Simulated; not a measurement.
# I2Cd4As6, r2SCAN: a self-consistent calculation at fixed positions

Program: an electronic-structure code (development build), plane waves with its own PAW datasets. The cell is a crystal's, with a point defect. It was generated, and needn't be a real material.

## Input

Lengths are in Å, energies in eV and positions fractional. Keys for the starting density, mixing and convergence are left out.

```yaml
crystal:
  lattice:
    - [4.338024, 4.87706, -0.036767]
    - [4.330863, -4.870764, 0.0237]
    - [1.522275, 0.050351, -7.926412]
  atoms:
    - { symbol: I, position: [0.563538, 0.878824, 0.98059] }
    - { symbol: I, position: [0.840778, 0.59836, 0.44986] }
    - { symbol: Cd, position: [0.157126, 0.873261, 0.023017] }
    - { symbol: Cd, position: [0.878423, 0.124425, 0.476283] }
    - { symbol: Cd, position: [0.65309, 0.383541, 0.933522] }
    - { symbol: As, position: [0.359593, 0.621629, 0.431479] }
    - { symbol: As, position: [0.153211, 0.109546, 0.67322] }
    - { symbol: As, position: [0.071644, 0.170327, 0.15338] }
    - { symbol: As, position: [0.002364, 0.425934, 0.955668] }
    - { symbol: As, position: [0.442624, 0.023228, 0.456762] }
    - { symbol: Cd, position: [0.457691, 0.315465, 0.260811] }
    - { symbol: As, position: [0.349599, 0.430781, 0.702397] }
kpoints:
  mp_grid: { grid: [3, 3, 3], shift: [0.0, 0.0, 0.0] }
magnetization:
  spin_polarized: false
scf:
  occupations: { method: fermi_dirac }
  lower_state_search: "off"
hamiltonian:
  pseudopotentials: { kind: paw }
  xc: r2scan
basis:
  ecutwfc: 500
```

## Result

- Free energy: -77314.8776 eV per cell, -6442.9065 eV per atom (its zero depends on the PAW datasets)
- Energy extrapolated to zero smearing: -77314.8206 eV per cell
- Valence electrons: 204
- k-points at the start of the run: 14
- Spin: not polarised

Electrons near each atom are the smooth valence density's integral over a sphere (radii in Å: I 1.40, Cd 1.40, As 1.40). The spheres may overlap, only waves up to 11 Å⁻¹ are summed, and the values aren't ionic charges.

| Atom | Electrons |
|---|---|
| I 1 | 15.14 |
| I 2 | 15.05 |
| Cd 3 | 18.78 |
| Cd 4 | 18.68 |
| Cd 5 | 18.82 |
| As 6 | 13.93 |
| As 7 | 14.08 |
| As 8 | 14.25 |
| As 9 | 14.20 |
| As 10 | 14.13 |
| Cd 11 | 18.91 |
| As 12 | 14.05 |

Long-wave Fourier components of the smooth valence density, as the integral over the cell of the density times exp(-iG·r), in electrons:

| h k l | d, Å | Re | Im |
|---|---|---|---|
| 0 0 1 | 7.924 | 1.11 | -11.0 |
| 0 1 0 | 6.414 | -0.29 | -34.3 |
| 1 0 0 | 6.408 | -6.12 | -17.5 |
| 1 0 1 | 5.398 | 7.94 | 4.79 |
| 0 1 1 | 5.351 | -4.90 | -3.53 |
| 1 -1 0 | 4.874 | 10.8 | -8.26 |
| 0 1 -1 | 4.685 | -1.26 | 10.5 |
| 1 0 -1 | 4.650 | 4.25 | -5.80 |
| 1 1 0 | 4.255 | 17.0 | -19.1 |
| 1 -1 1 | 4.174 | -20.2 | -16.2 |
| 1 -1 -1 | 4.128 | -7.49 | -18.5 |
| 1 1 1 | 4.087 | 10.2 | -17.9 |
| 0 0 2 | 3.962 | 53.9 | 17.9 |
| 1 0 2 | 3.624 | -14.9 | 5.50 |

This state isn't known to be the ground state.
